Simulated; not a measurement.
# Co2O4, PBE: a self-consistent calculation at fixed positions

Program: an electronic-structure code (development build), plane waves with its own PAW datasets. The cell is a known structure type with other elements put in, at an estimated volume. It was generated, and needn't be a real material.

## Input

Lengths are in Å, energies in eV and positions fractional. Keys for the starting density, mixing and convergence are left out.

```yaml
crystal:
  lattice:
    - [4.35563817, 0.0, 0.0]
    - [0.0, 4.35563817, 0.0]
    - [0.0, 0.0, 2.86318605]
  atoms:
    - { symbol: Co, position: [0.0, 0.0, 0.0], spin: 3.0 }
    - { symbol: Co, position: [0.5, 0.5, 0.5], spin: -3.0 }
    - { symbol: O, position: [0.304, 0.304, 0.0] }
    - { symbol: O, position: [0.696, 0.696, 0.0] }
    - { symbol: O, position: [0.804, 0.196, 0.5] }
    - { symbol: O, position: [0.196, 0.804, 0.5] }
kpoints:
  mp_grid: { grid: [4, 4, 6], shift: [0.5, 0.5, 0.0] }
magnetization:
  spin_polarized: true
scf:
  occupations: { method: gaussian, width: 0.0943 }
hamiltonian:
  pseudopotentials: { kind: paw }
  xc: pbe
basis:
  ecutwfc: 420
```

## Result

- Free energy: -12517.6704 eV per cell, -2086.2784 eV per atom (its zero depends on the PAW datasets)
- Energy extrapolated to zero smearing: -12517.6670 eV per cell
- Valence electrons: 58
- k-points at the start of the run: 24
- Spin: collinear
- Total spin moment of the cell: about -2.2 μB

Electrons near each atom are the smooth valence density's integral over a sphere (radii in Å: Co 1.39, O 0.95). The spheres may overlap, only waves up to 11 Å⁻¹ are summed, and the values aren't ionic charges. The spin moments are the program's own, from other spheres that don't overlap.

| Atom | Electrons | Spin moment, μB |
|---|---|---|
| Co 1 | 18.09 | -0.65 |
| Co 2 | 18.09 | -0.65 |
| O 3 | 5.64 | -0.18 |
| O 4 | 5.64 | -0.18 |
| O 5 | 5.64 | -0.18 |
| O 6 | 5.64 | -0.18 |

Long-wave Fourier components of the smooth valence density, as the integral over the cell of the density times exp(-iG·r), in electrons:

| h k l | d, Å | Re | Im |
|---|---|---|---|
| 1 1 0 | 3.080 | 26.9 | 0.00 |
| 1 -1 0 | 3.080 | 26.9 | 0.00 |
| 0 1 1 | 2.393 | 16.8 | 0.00 |
| 0 1 -1 | 2.393 | 16.8 | 0.00 |
| 1 0 1 | 2.393 | 16.8 | 0.00 |
| 1 0 -1 | 2.393 | 16.8 | 0.00 |
| 0 2 0 | 2.178 | 10.1 | 0.00 |
| 2 0 0 | 2.178 | 10.1 | 0.00 |
| 1 1 1 | 2.097 | -11.3 | 0.00 |
| 1 1 -1 | 2.097 | -11.3 | 0.00 |
| 1 -1 1 | 2.097 | 11.3 | 0.00 |
| 1 -1 -1 | 2.097 | 11.3 | 0.00 |
| 1 2 0 | 1.948 | 6.85 | 0.00 |
| 1 -2 0 | 1.948 | -6.85 | 0.00 |

This state isn't known to be the ground state.
